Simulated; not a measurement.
# Sb2Na2Ti2O, PBEsol +U: a self-consistent calculation at fixed positions

Program: an electronic-structure code (development build), plane waves with its own PAW datasets. The cell matches entry 1521710 of the Crystallography Open Database, at 0.983 times its volume per atom.

## Input

Lengths are in Å, energies in eV and positions fractional. Keys for the starting density, mixing and convergence are left out.

```yaml
crystal:
  lattice:
    - [0.0, 4.128693, 0.0]
    - [4.128693, 0.0, 0.0]
    - [2.064346, 2.064346, -8.231299]
  atoms:
    - { symbol: Sb, position: [0.12149, 0.12149, 0.75702] }
    - { symbol: Sb, position: [0.87851, 0.87851, 0.24298] }
    - { symbol: Na, position: [0.3188, 0.3188, 0.3624] }
    - { symbol: Na, position: [0.6812, 0.6812, 0.6376] }
    - { symbol: Ti, position: [0.5, 0.0, 0.0], spin: 1, spin_axis: [0.19388, 0.60399, -0.77305] }
    - { symbol: Ti, position: [0.0, 0.5, 0.0], spin: 1, spin_axis: [-0.23477, 0.26185, 0.93612] }
    - { symbol: O, position: [0.5, 0.5, 0.0] }
kpoints:
  mp_grid: { grid: [5, 5, 3], shift: [0.5, 0.5, 0.0] }
magnetization:
  noncollinear: true
  spin_orbit: false
scf:
  occupations: { method: fermi_dirac, width: 0.0213 }
hamiltonian:
  pseudopotentials: { kind: paw }
  xc: pbesol
  hubbard:
    projectors: all-electron-ortho-atomic
    sites: [{ species: Ti, l: d, u_eff: 1.77 }]
basis:
  ecutwfc: 420
```

## Result

- Free energy: -21278.5688 eV per cell, -3039.7955 eV per atom (its zero depends on the PAW datasets)
- Energy extrapolated to zero smearing: -21278.5669 eV per cell
- Valence electrons: 78
- k-points at the start of the run: 38
- Spin: spinor wavefunctions
- Total spin moment of the cell: about (0.0, 0.0, 0.0) μB

Electrons near each atom are the smooth valence density's integral over a sphere (radii in Å: Sb 1.40, Na 1.40, Ti 1.40, O 0.95). The spheres may overlap, only waves up to 11 Å⁻¹ are summed, and the values aren't ionic charges. The spin moments are the program's own, under a smooth weight round each atom that overlaps its neighbours', so an atom can show some of a neighbour's spin and they needn't add up to the total.

| Atom | Electrons | Spin moment (x, y, z), μB |
|---|---|---|
| Sb 1 | 13.30 | 0.00, 0.00, 0.00 |
| Sb 2 | 13.30 | 0.00, 0.00, 0.00 |
| Na 3 | 8.31 | 0.00, 0.00, 0.00 |
| Na 4 | 8.31 | 0.00, 0.00, 0.00 |
| Ti 5 | 11.09 | 0.10, 0.08, -0.39 |
| Ti 6 | 11.09 | -0.10, -0.08, 0.39 |
| O 7 | 5.72 | 0.00, 0.00, 0.00 |

Eigenvalues of the Hubbard occupation matrices (spin and orbital together):

- Ti 5 3d: 0.10 0.11 0.12 0.23 0.26 0.27 0.30 0.33 0.39 0.70
- Ti 6 3d: 0.10 0.11 0.12 0.23 0.26 0.27 0.30 0.33 0.39 0.70

Long-wave Fourier components of the smooth valence density, as its integral over the cell times exp(-iG·r), in electrons:

| h k l | d, Å | Re | Im |
|---|---|---|---|
| 0 0 1 | 8.231 | 18.1 | 0.00 |
| 0 0 2 | 4.116 | -1.61 | 0.00 |
| 0 1 0 | 4.005 | 4.66 | 0.00 |
| 1 0 0 | 4.005 | 4.66 | 0.00 |
| 0 1 1 | 4.005 | 4.66 | 0.00 |
| 1 0 1 | 4.005 | 4.66 | 0.00 |
| 0 1 -1 | 3.299 | -4.01 | 0.00 |
| 1 0 -1 | 3.299 | -4.01 | 0.00 |
| 0 1 2 | 3.299 | -4.02 | 0.00 |
| 1 0 2 | 3.299 | -4.02 | 0.00 |
| 1 -1 0 | 2.919 | 20.7 | 0.00 |
| 1 1 1 | 2.919 | 20.7 | 0.00 |
| 1 1 0 | 2.752 | -16.9 | 0.00 |
| 1 -1 1 | 2.752 | -16.9 | 0.00 |

This state isn't known to be the ground state.
